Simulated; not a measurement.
# Co2RbO5Na7C, r2SCAN: a self-consistent calculation at fixed positions

Program: an electronic-structure code (development build), plane waves with its own PAW datasets. The cell is a crystal's, with a point defect. It was generated, and needn't be a real material.

## Input

Lengths are in Å, energies in eV and positions fractional. Keys for the starting density, mixing and convergence are left out.

```yaml
crystal:
  lattice:
    - [-0.01893, 4.34222, -0.007192]
    - [5.358413, -2.194572, 0.025581]
    - [0.148448, 0.016774, -10.669307]
  atoms:
    - { symbol: Co, position: [0.575207, 0.170334, 0.761215] }
    - { symbol: Co, position: [0.429014, 0.841549, 0.248862] }
    - { symbol: Rb, position: [0.993667, 0.993294, 0.998244] }
    - { symbol: O, position: [0.672571, 0.357637, 0.601106] }
    - { symbol: O, position: [0.323613, 0.648402, 0.390836] }
    - { symbol: O, position: [0.312255, 0.639874, 0.104445] }
    - { symbol: O, position: [0.686251, 0.367695, 0.887359] }
    - { symbol: Na, position: [0.288096, 0.558087, 0.894965] }
    - { symbol: Na, position: [0.732339, 0.458594, 0.102802] }
    - { symbol: Na, position: [0.498098, 0.001486, 0.501667] }
    - { symbol: Na, position: [0.859322, 0.712121, 0.718451] }
    - { symbol: Na, position: [0.137385, 0.293002, 0.275106] }
    - { symbol: O, position: [0.409688, 0.832677, 0.737538] }
    - { symbol: C, position: [0.577349, 0.175275, 0.265035] }
    - { symbol: Na, position: [0.225102, 0.463469, 0.595663] }
    - { symbol: Na, position: [0.76241, 0.534305, 0.407097] }
kpoints:
  mp_grid: { grid: [5, 4, 2], shift: [0.0, 0.5, 0.0] }
magnetization:
  spin_polarized: false
scf:
  occupations: { method: fermi_dirac }
  lower_state_search: "off"
hamiltonian:
  pseudopotentials: { kind: paw }
  xc: r2scan
basis:
  ecutwfc: 500
```

## Result

- Free energy: -27055.9629 eV per cell, -1690.9977 eV per atom (its zero depends on the PAW datasets)
- Energy extrapolated to zero smearing: -27055.7772 eV per cell
- Valence electrons: 140
- k-points at the start of the run: 20
- Spin: not polarised

Electrons near each atom are the smooth valence density's integral over a sphere (radii in Å: Co 1.39, Rb 1.40, O 0.95, Na 1.40, C 1.06). The spheres may overlap, only waves up to 11 Å⁻¹ are summed, and the values aren't ionic charges.

| Atom | Electrons |
|---|---|
| Co 1 | 17.48 |
| Co 2 | 17.36 |
| Rb 3 | 7.47 |
| O 4 | 5.65 |
| O 5 | 5.68 |
| O 6 | 5.62 |
| O 7 | 5.69 |
| Na 8 | 8.47 |
| Na 9 | 8.49 |
| Na 10 | 8.45 |
| Na 11 | 8.50 |
| Na 12 | 8.59 |
| O 13 | 5.66 |
| C 14 | 3.64 |
| Na 15 | 8.50 |
| Na 16 | 8.56 |

Long-wave Fourier components of the smooth valence density, as its integral over the cell times exp(-iG·r), in electrons:

| h k l | d, Å | Re | Im |
|---|---|---|---|
| 0 0 1 | 10.670 | -3.77 | 2.32 |
| 0 1 0 | 5.349 | -14.3 | 2.38 |
| 0 0 2 | 5.335 | -24.5 | 1.25 |
| 0 1 1 | 4.800 | 12.7 | 0.43 |
| 0 1 -1 | 4.763 | -12.5 | -0.14 |
| 1 -1 0 | 4.036 | -33.8 | -0.09 |
| 1 0 0 | 4.011 | -34.6 | -0.62 |
| 0 1 2 | 3.796 | -13.8 | -0.05 |
| 1 -1 -1 | 3.776 | -9.20 | 1.44 |
| 1 -1 1 | 3.774 | 25.1 | -1.14 |
| 1 0 1 | 3.763 | -5.90 | -1.69 |
| 0 1 -2 | 3.759 | -14.5 | -1.66 |
| 1 0 -1 | 3.746 | 21.6 | 2.29 |
| 0 0 3 | 3.557 | 1.10 | -1.33 |

This state isn't known to be the ground state.
